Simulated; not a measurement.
# MgI2, a composed functional: a self-consistent calculation at fixed positions

Program: an electronic-structure code (development build), plane waves with its own PAW datasets. The cell is a known structure type with other elements put in, at an estimated volume. It was generated, and needn't be a real material.

## Input

Lengths are in Å, energies in eV and positions fractional. Keys for the starting density, mixing and convergence are left out.

```yaml
crystal:
  lattice:
    - [4.125054, 0.0, 0.0]
    - [-2.062527, 3.572405, 0.0]
    - [0.0, 0.0, 6.777648]
  atoms:
    - { symbol: Mg, position: [0.0, 0.0, 0.0] }
    - { symbol: I, position: [0.33333, 0.66667, 0.25] }
    - { symbol: I, position: [0.66667, 0.33333, 0.75] }
kpoints:
  mp_grid: { grid: [5, 5, 3], shift: [0.0, 0.0, 0.0] }
magnetization:
  spin_polarized: false
scf:
  occupations: { method: fermi_dirac, width: 0.0211 }
  lower_state_search: "off"
hamiltonian:
  pseudopotentials: { kind: paw }
  xc: { exchange: { rpw86: 0.46, b88: 0.54 }, correlation: lyp }
basis:
  ecutwfc: 420
```

## Result

- Free energy: -17023.2052 eV per cell, -5674.4017 eV per atom (its zero depends on the PAW datasets)
- Energy extrapolated to zero smearing: -17023.2052 eV per cell
- Valence electrons: 44
- k-points at the start of the run: 12
- Spin: not polarised

Electrons near each atom are the smooth valence density's integral over a sphere (radii in Å: Mg 1.40, I 1.40). The spheres may overlap, only waves up to 11 Å⁻¹ are summed, and the values aren't ionic charges.

| Atom | Electrons |
|---|---|
| Mg 1 | 8.81 |
| I 2 | 15.16 |
| I 3 | 15.16 |

Long-wave Fourier components of the smooth valence density, as its integral over the cell times exp(-iG·r), in electrons:

| h k l | d, Å | Re | Im |
|---|---|---|---|
| 0 0 1 | 6.778 | 8.98 | 0.00 |
| 1 0 0 | 3.572 | -4.06 | 0.00 |
| 1 -1 0 | 3.572 | -4.06 | 0.00 |
| 0 1 0 | 3.572 | -4.06 | 0.00 |
| 0 0 2 | 3.389 | -15.0 | 0.00 |
| 0 1 1 | 3.160 | 25.5 | 0.00 |
| 0 1 -1 | 3.160 | -11.2 | 0.00 |
| 1 0 1 | 3.160 | -11.2 | 0.00 |
| 1 0 -1 | 3.160 | 25.5 | 0.00 |
| 1 -1 1 | 3.160 | 25.5 | 0.00 |
| 1 -1 -1 | 3.160 | -11.2 | 0.00 |
| 0 1 2 | 2.459 | 14.8 | 0.00 |
| 0 1 -2 | 2.459 | 14.7 | 0.00 |
| 1 0 2 | 2.459 | 14.7 | 0.00 |

This state isn't known to be the ground state.
